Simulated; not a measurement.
# Ag2Be4, LDA: a self-consistent calculation at fixed positions

Program: an electronic-structure code (development build), plane waves with its own PAW datasets. The cell is a known structure type with other elements put in, at an estimated volume, with no exact symmetry. It was generated, and needn't be a real material.

## Input

Lengths are in Å, energies in eV and positions fractional. Keys for the starting density, mixing and convergence are left out.

```yaml
crystal:
  lattice:
    - [-0.02185788, 3.11978209, 3.15544567]
    - [3.12544393, -0.0376532, 3.171241]
    - [3.19037063, 3.20050511, -0.1025809]
  atoms:
    - { symbol: Ag, position: [0.01282, 0.9986, 0.997516] }
    - { symbol: Ag, position: [0.256966, 0.23857, 0.246355] }
    - { symbol: Be, position: [0.621768, 0.633442, 0.6187] }
    - { symbol: Be, position: [0.133886, 0.621807, 0.614696] }
    - { symbol: Be, position: [0.626465, 0.622307, 0.125816] }
    - { symbol: Be, position: [0.631551, 0.122279, 0.615299] }
kpoints:
  mp_grid: { grid: [5, 5, 5], shift: [0.0, 0.0, 0.0] }
magnetization:
  spin_polarized: false
scf:
  occupations: { method: gaussian, width: 0.2394 }
  lower_state_search: "off"
hamiltonian:
  pseudopotentials: { kind: paw }
  xc: lda
basis:
  ecutwfc: 420
```

## Result

- Free energy: -15269.2673 eV per cell, -2544.8779 eV per atom (its zero depends on the PAW datasets)
- Energy extrapolated to zero smearing: -15269.2468 eV per cell
- Valence electrons: 46
- k-points at the start of the run: 63
- Spin: not polarised

Electrons near each atom are the smooth valence density's integral over a sphere (radii in Å: Ag 1.40, Be 1.31). The spheres may overlap, only waves up to 11 Å⁻¹ are summed, and the values aren't ionic charges.

| Atom | Electrons |
|---|---|
| Ag 1 | 18.36 |
| Ag 2 | 18.36 |
| Be 3 | 2.13 |
| Be 4 | 2.12 |
| Be 5 | 2.10 |
| Be 6 | 2.12 |

Long-wave Fourier components of the smooth valence density, as its integral over the cell times exp(-iG·r), in electrons:

| h k l | d, Å | Re | Im |
|---|---|---|---|
| 0 0 1 | 3.776 | 13.3 | -13.0 |
| 0 1 0 | 3.675 | 14.0 | -12.8 |
| 1 0 0 | 3.651 | 12.3 | -14.1 |
| 1 1 1 | 3.618 | 12.2 | 12.1 |
| 1 1 0 | 3.212 | 0.00 | -1.32 |
| 1 0 1 | 3.177 | 0.04 | -0.58 |
| 0 1 1 | 3.168 | 0.04 | -0.93 |
| 0 1 -1 | 2.301 | 19.8 | 0.38 |
| 1 0 -1 | 2.286 | 19.6 | -1.60 |
| 1 1 2 | 2.258 | 19.4 | 0.36 |
| 1 -1 0 | 2.229 | 19.0 | -1.91 |
| 1 2 1 | 2.226 | 19.0 | 0.72 |
| 2 1 1 | 2.218 | 18.9 | -1.22 |
| 1 1 -1 | 1.970 | 8.12 | -8.81 |

This state isn't known to be the ground state.
